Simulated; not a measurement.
# Pb4O6Rb4, PBE: a self-consistent calculation at fixed positions

Program: an electronic-structure code (development build), plane waves with its own PAW datasets. The cell is a slab in vacuum. It was generated, and needn't be a real material.

## Input

Lengths are in Å, energies in eV and positions fractional. Keys for the starting density, mixing and convergence are left out.

```yaml
crystal:
  lattice:
    - [7.158686, 0.0, 0.0]
    - [-0.011834, 6.897481, 0.0]
    - [0.0, 0.0, 19.84641795]
  atoms:
    - { symbol: Pb, position: [0.133615, 0.756, 0.60446191] }
    - { symbol: Pb, position: [0.619377, 0.367428, 0.39759493] }
    - { symbol: Pb, position: [0.880549, 0.870455, 0.39823435] }
    - { symbol: Pb, position: [0.387841, 0.25872, 0.60404343] }
    - { symbol: O, position: [0.395488, 0.933371, 0.62495163] }
    - { symbol: O, position: [0.885542, 0.194305, 0.37504837] }
    - { symbol: O, position: [0.618182, 0.687011, 0.37769876] }
    - { symbol: O, position: [0.119171, 0.429796, 0.62352392] }
    - { symbol: Rb, position: [0.857595, 0.163149, 0.55732787] }
    - { symbol: Rb, position: [0.356447, 0.96106, 0.44567734] }
    - { symbol: Rb, position: [0.149395, 0.453714, 0.44640477] }
    - { symbol: Rb, position: [0.654192, 0.654012, 0.55681671] }
    - { symbol: O, position: [0.009249, 0.814311, 0.5012709] }
    - { symbol: O, position: [0.50477, 0.310452, 0.50103778] }
kpoints:
  mp_grid: { grid: [3, 3, 1], shift: [0.0, 0.5, 0.0] }
magnetization:
  spin_polarized: false
scf:
  occupations: { method: fermi_dirac }
hamiltonian:
  pseudopotentials: { kind: paw }
  xc: pbe
basis:
  ecutwfc: 420
```

## Result

- Free energy: -64097.0917 eV per cell, -4578.3637 eV per atom (its zero depends on the PAW datasets)
- Energy extrapolated to zero smearing: -64097.0905 eV per cell
- Valence electrons: 128
- k-points at the start of the run: 5
- Spin: not polarised

Electrons near each atom are the smooth valence density's integral over a sphere (radii in Å: Pb 1.40, O 0.95, Rb 1.40). The spheres may overlap, only waves up to 11 Å⁻¹ are summed, and the values aren't ionic charges.

| Atom | Electrons |
|---|---|
| Pb 1 | 12.01 |
| Pb 2 | 12.03 |
| Pb 3 | 11.99 |
| Pb 4 | 12.02 |
| O 5 | 5.50 |
| O 6 | 5.49 |
| O 7 | 5.50 |
| O 8 | 5.50 |
| Rb 9 | 7.48 |
| Rb 10 | 7.48 |
| Rb 11 | 7.48 |
| Rb 12 | 7.48 |
| O 13 | 5.59 |
| O 14 | 5.61 |

Long-wave Fourier components of the smooth valence density, as its integral over the cell times exp(-iG·r), in electrons:

| h k l | d, Å | Re | Im |
|---|---|---|---|
| 0 0 1 | 19.846 | -106 | 0.74 |
| 0 0 2 | 9.923 | 51.1 | -0.86 |
| 1 0 0 | 7.159 | -1.19 | -0.16 |
| 0 1 0 | 6.897 | -0.37 | -1.00 |
| 1 0 1 | 6.734 | 23.7 | -0.68 |
| 1 0 -1 | 6.734 | -21.9 | 0.85 |
| 0 0 3 | 6.615 | 7.35 | 0.24 |
| 0 1 1 | 6.515 | 0.10 | 0.66 |
| 0 1 -1 | 6.515 | 0.57 | 0.94 |
| 1 0 2 | 5.806 | -31.3 | 0.98 |
| 1 0 -2 | 5.806 | 31.0 | -0.96 |
| 0 1 2 | 5.664 | -0.02 | -0.01 |
| 0 1 -2 | 5.664 | -0.42 | -0.65 |
| 1 -1 0 | 4.971 | 6.59 | -17.6 |

This state isn't known to be the ground state.
